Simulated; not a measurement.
# Ag8, a composed functional: a self-consistent calculation at fixed positions

Program: an electronic-structure code (development build), plane waves with its own PAW datasets. The cell is a known structure type with other elements put in, then strained and with its atoms displaced. It was generated, and needn't be a real material.

## Input

Lengths are in Å, energies in eV and positions fractional. Keys for the starting density, mixing and convergence are left out.

```yaml
crystal:
  lattice:
    - [5.42358, -0.049867, -0.020292]
    - [-0.049867, 5.298539, -0.001845]
    - [-0.020292, -0.001845, 5.410726]
  atoms:
    - { symbol: Ag, position: [0.263927, 0.990862, 0.510975] }
    - { symbol: Ag, position: [0.494592, 0.755762, 0.985953] }
    - { symbol: Ag, position: [0.756521, 0.005011, 0.510124] }
    - { symbol: Ag, position: [0.499184, 0.235627, 0.017478] }
    - { symbol: Ag, position: [0.986839, 0.479487, 0.745153] }
    - { symbol: Ag, position: [0.996056, 0.503068, 0.264008] }
    - { symbol: Ag, position: [0.001433, 0.978894, 0.989029] }
    - { symbol: Ag, position: [0.521018, 0.503086, 0.513693] }
kpoints:
  mp_grid: { grid: [4, 4, 4], shift: [0.0, 0.0, 0.0] }
magnetization:
  spin_polarized: false
scf:
  occupations: { method: fermi_dirac }
  lower_state_search: "off"
hamiltonian:
  pseudopotentials: { kind: paw }
  xc: { exchange: { slater: 0.61, pbe: 0.39 }, correlation: pbesol }
basis:
  ecutwfc: 420
```

## Result

- Free energy: -59888.2809 eV per cell, -7486.0351 eV per atom (its zero depends on the PAW datasets)
- Energy extrapolated to zero smearing: -59888.2639 eV per cell
- Valence electrons: 152
- k-points at the start of the run: 36
- Spin: not polarised

Electrons near each atom are the smooth valence density's integral over a sphere (radii in Å: Ag 1.40). The spheres may overlap, only waves up to 11 Å⁻¹ are summed, and the values aren't ionic charges.

| Atom | Electrons |
|---|---|
| Ag 1 | 17.96 |
| Ag 2 | 18.00 |
| Ag 3 | 17.98 |
| Ag 4 | 17.98 |
| Ag 5 | 17.99 |
| Ag 6 | 17.96 |
| Ag 7 | 17.96 |
| Ag 8 | 17.97 |

Long-wave Fourier components of the smooth valence density, as its integral over the cell times exp(-iG·r), in electrons:

| h k l | d, Å | Re | Im |
|---|---|---|---|
| 1 0 0 | 5.423 | -0.68 | 3.22 |
| 0 0 1 | 5.411 | -2.03 | 4.46 |
| 0 1 0 | 5.298 | 2.05 | 1.18 |
| 1 0 -1 | 3.845 | -0.23 | -2.77 |
| 1 -1 0 | 3.825 | -4.46 | -3.51 |
| 1 0 1 | 3.816 | -2.01 | -2.71 |
| 0 1 -1 | 3.787 | 4.33 | -0.27 |
| 0 1 1 | 3.784 | 2.52 | 3.01 |
| 1 1 0 | 3.755 | -0.76 | -3.62 |
| 1 -1 -1 | 3.131 | 4.67 | -2.31 |
| 1 -1 1 | 3.117 | -2.16 | 1.43 |
| 1 1 -1 | 3.093 | -5.51 | 1.17 |
| 1 1 1 | 3.076 | 5.07 | 5.92 |
| 2 0 0 | 2.711 | 46.1 | 3.13 |

This state isn't known to be the ground state.
